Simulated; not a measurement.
# Zn2P2Ca, PBE: a self-consistent calculation at fixed positions

Program: an electronic-structure code (development build), plane waves with its own PAW datasets. The cell is strained, with displaced atoms. It was generated, and needn't be a real material.

## Input

Lengths are in Å, energies in eV and positions fractional. Keys for the starting density, mixing and convergence are left out.

```yaml
crystal:
  lattice:
    - [2.015807, 3.487866, 0.003071]
    - [-2.014534, 3.487131, 0.002666]
    - [0.000686, 0.005608, 6.824927]
  atoms:
    - { symbol: Zn, position: [0.318977, 0.346624, 0.634341] }
    - { symbol: Zn, position: [0.672251, 0.66278, 0.367066] }
    - { symbol: P, position: [0.334641, 0.320485, 0.260726] }
    - { symbol: P, position: [0.679073, 0.663005, 0.743479] }
    - { symbol: Ca, position: [0.000113, 0.99637, 0.999484] }
kpoints:
  mp_grid: { grid: [5, 5, 3], shift: [0.0, 0.0, 0.5] }
magnetization:
  spin_polarized: false
scf:
  occupations: { method: fermi_dirac }
  lower_state_search: "off"
hamiltonian:
  pseudopotentials: { kind: paw }
  xc: pbe
basis:
  ecutwfc: 420
```

## Result

- Free energy: -9969.8076 eV per cell, -1993.9615 eV per atom (its zero depends on the PAW datasets)
- Energy extrapolated to zero smearing: -9969.8072 eV per cell
- Valence electrons: 44
- k-points at the start of the run: 38
- Spin: not polarised

Electrons near each atom are the smooth valence density's integral over a sphere (radii in Å: Zn 1.40, P 1.39, Ca 1.40). The spheres may overlap, only waves up to 11 Å⁻¹ are summed, and the values aren't ionic charges.

| Atom | Electrons |
|---|---|
| Zn 1 | 11.32 |
| Zn 2 | 11.32 |
| P 3 | 4.64 |
| P 4 | 4.64 |
| Ca 5 | 8.48 |

Long-wave Fourier components of the smooth valence density, as its integral over the cell times exp(-iG·r), in electrons:

| h k l | d, Å | Re | Im |
|---|---|---|---|
| 0 0 1 | 6.825 | -6.54 | 0.10 |
| 1 0 0 | 3.490 | -4.07 | -0.12 |
| 0 1 0 | 3.489 | -5.93 | 0.31 |
| 1 1 0 | 3.487 | -5.63 | 0.13 |
| 0 0 2 | 3.413 | -0.43 | 0.18 |
| 1 0 1 | 3.109 | 18.9 | 0.59 |
| 1 1 1 | 3.108 | 3.95 | 0.16 |
| 0 1 1 | 3.107 | 19.3 | -0.56 |
| 1 0 -1 | 3.106 | 2.99 | -0.33 |
| 0 1 -1 | 3.106 | 4.86 | 0.46 |
| 1 1 -1 | 3.103 | 19.4 | 0.08 |
| 1 0 2 | 2.441 | -6.78 | -0.29 |
| 1 1 2 | 2.441 | 19.1 | -0.03 |
| 0 1 2 | 2.440 | -5.73 | 0.61 |

This state isn't known to be the ground state.
